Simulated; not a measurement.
# P12Ni4, a composed functional: a self-consistent calculation at fixed positions

Program: an electronic-structure code (development build), plane waves with its own PAW datasets. The cell matches entry 1526484 of the Crystallography Open Database, at 1.047 times its volume per atom.

## Input

Lengths are in Å, energies in eV and positions fractional. Keys for the starting density, mixing and convergence are left out.

```yaml
crystal:
  lattice:
    - [-3.96760493, 3.96760493, 3.96760493]
    - [3.96760493, -3.96760493, 3.96760493]
    - [3.96760493, 3.96760493, -3.96760493]
  atoms:
    - { symbol: P, position: [0.49765, 0.14234, 0.35531] }
    - { symbol: P, position: [0.78703, 0.14234, 0.64469] }
    - { symbol: P, position: [0.50235, 0.85766, 0.64469] }
    - { symbol: P, position: [0.21297, 0.85766, 0.35531] }
    - { symbol: P, position: [0.35531, 0.49765, 0.14234] }
    - { symbol: P, position: [0.64469, 0.78703, 0.14234] }
    - { symbol: P, position: [0.64469, 0.50235, 0.85766] }
    - { symbol: P, position: [0.35531, 0.21297, 0.85766] }
    - { symbol: P, position: [0.14234, 0.35531, 0.49765] }
    - { symbol: P, position: [0.14234, 0.64469, 0.78703] }
    - { symbol: P, position: [0.85766, 0.64469, 0.50235] }
    - { symbol: P, position: [0.85766, 0.35531, 0.21297] }
    - { symbol: Ni, position: [0.5, 0.5, 0.5] }
    - { symbol: Ni, position: [0.0, 0.0, 0.5] }
    - { symbol: Ni, position: [0.5, 0.0, 0.0] }
    - { symbol: Ni, position: [0.0, 0.5, 0.0] }
kpoints:
  mp_grid: { grid: [3, 3, 3], shift: [0.5, 0.5, 0.5] }
magnetization:
  spin_polarized: false
scf:
  occupations: { method: fermi_dirac }
  lower_state_search: "off"
hamiltonian:
  pseudopotentials: { kind: paw }
  xc: { exchange: { slater: 0.74, rpw86: 0.26 }, correlation: pbe }
basis:
  ecutwfc: 420
```

## Result

- Free energy: -31816.6936 eV per cell, -1988.5433 eV per atom (its zero depends on the PAW datasets)
- Energy extrapolated to zero smearing: -31816.5423 eV per cell
- Valence electrons: 132
- k-points at the start of the run: 4
- Spin: not polarised

Electrons near each atom are the smooth valence density's integral over a sphere (radii in Å: P 1.39, Ni 1.38). The spheres may overlap, only waves up to 11 Å⁻¹ are summed, and the values aren't ionic charges.

| Atom | Electrons |
|---|---|
| P 1 | 4.70 |
| P 2 | 4.70 |
| P 3 | 4.70 |
| P 4 | 4.70 |
| P 5 | 4.70 |
| P 6 | 4.70 |
| P 7 | 4.70 |
| P 8 | 4.70 |
| P 9 | 4.70 |
| P 10 | 4.70 |
| P 11 | 4.70 |
| P 12 | 4.70 |
| Ni 13 | 18.15 |
| Ni 14 | 18.15 |
| Ni 15 | 18.15 |
| Ni 16 | 18.15 |

Long-wave Fourier components of the smooth valence density, as its integral over the cell times exp(-iG·r), in electrons:

| h k l | d, Å | Re | Im |
|---|---|---|---|
| 0 0 1 | 5.611 | -5.50 | 0.00 |
| 0 1 0 | 5.611 | -5.50 | 0.00 |
| 0 1 -1 | 5.611 | -5.50 | 0.00 |
| 1 0 0 | 5.611 | -5.50 | 0.00 |
| 1 0 -1 | 5.611 | -5.50 | 0.00 |
| 1 -1 0 | 5.611 | -5.50 | 0.00 |
| 1 1 -1 | 3.968 | -54.9 | 0.00 |
| 1 -1 1 | 3.968 | -54.9 | 0.00 |
| 1 -1 -1 | 3.968 | -54.9 | 0.00 |
| 0 1 1 | 3.240 | -3.27 | 0.00 |
| 0 1 -2 | 3.240 | -3.27 | 0.00 |
| 0 2 -1 | 3.240 | -3.27 | 0.00 |
| 1 0 1 | 3.240 | -3.27 | 0.00 |
| 1 0 -2 | 3.240 | -3.27 | 0.00 |

This state isn't known to be the ground state.
